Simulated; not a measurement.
# Sc3CoC4, PBE: a self-consistent calculation at fixed positions

Program: an electronic-structure code (development build), plane waves with its own PAW datasets. The cell is strained, with displaced atoms. It was generated, and needn't be a real material.

## Input

Lengths are in Å, energies in eV and positions fractional. Keys for the starting density, mixing and convergence are left out.

```yaml
crystal:
  lattice:
    - [0.073231, 4.346125, 0.046691]
    - [3.225123, 0.056652, 0.030932]
    - [1.594357, 2.137374, -5.8701]
  atoms:
    - { symbol: Sc, position: [0.001632, 0.51622, 0.998918] }
    - { symbol: Sc, position: [0.683286, 0.681098, 0.620124] }
    - { symbol: Sc, position: [0.305625, 0.315015, 0.376561] }
    - { symbol: Co, position: [0.501524, 0.00891, 0.99411] }
    - { symbol: C, position: [0.037705, 0.870673, 0.252093] }
    - { symbol: C, position: [0.703886, 0.86695, 0.254279] }
    - { symbol: C, position: [0.960227, 0.120798, 0.751617] }
    - { symbol: C, position: [0.29419, 0.121897, 0.749824] }
kpoints:
  mp_grid: { grid: [5, 6, 3], shift: [0.5, 0.5, 0.5] }
magnetization:
  spin_polarized: false
scf:
  occupations: { method: gaussian, width: 0.2123 }
  lower_state_search: "off"
hamiltonian:
  pseudopotentials: { kind: paw }
  xc: pbe
basis:
  ecutwfc: 420
```

## Result

- Free energy: -12540.5245 eV per cell, -1567.5656 eV per atom (its zero depends on the PAW datasets)
- Energy extrapolated to zero smearing: -12540.4864 eV per cell
- Valence electrons: 66
- k-points at the start of the run: 45
- Spin: not polarised

Electrons near each atom are the smooth valence density's integral over a sphere (radii in Å: Sc 1.40, Co 1.39, C 1.06). The spheres may overlap, only waves up to 11 Å⁻¹ are summed, and the values aren't ionic charges.

| Atom | Electrons |
|---|---|
| Sc 1 | 10.27 |
| Sc 2 | 10.09 |
| Sc 3 | 10.07 |
| Co 4 | 17.36 |
| C 5 | 4.20 |
| C 6 | 4.19 |
| C 7 | 4.19 |
| C 8 | 4.21 |

Long-wave Fourier components of the smooth valence density, as its integral over the cell times exp(-iG·r), in electrons:

| h k l | d, Å | Re | Im |
|---|---|---|---|
| 0 0 1 | 5.907 | 11.4 | 0.50 |
| 1 0 0 | 4.105 | -8.24 | -0.12 |
| 1 0 1 | 4.049 | -8.00 | -0.72 |
| 0 1 0 | 3.124 | 7.77 | 0.12 |
| 0 1 1 | 3.095 | 8.74 | 0.43 |
| 0 0 2 | 2.954 | 9.98 | 1.27 |
| 1 0 -1 | 2.949 | 2.00 | 0.70 |
| 1 0 2 | 2.887 | 1.86 | -0.10 |
| 1 1 1 | 2.632 | -1.95 | 1.68 |
| 1 -1 0 | 2.547 | -2.00 | -0.90 |
| 0 1 -1 | 2.517 | 10.3 | -0.69 |
| 0 1 2 | 2.472 | 9.97 | 0.96 |
| 1 1 0 | 2.429 | -23.6 | 0.95 |
| 1 1 2 | 2.380 | -23.6 | -0.08 |

This state isn't known to be the ground state.
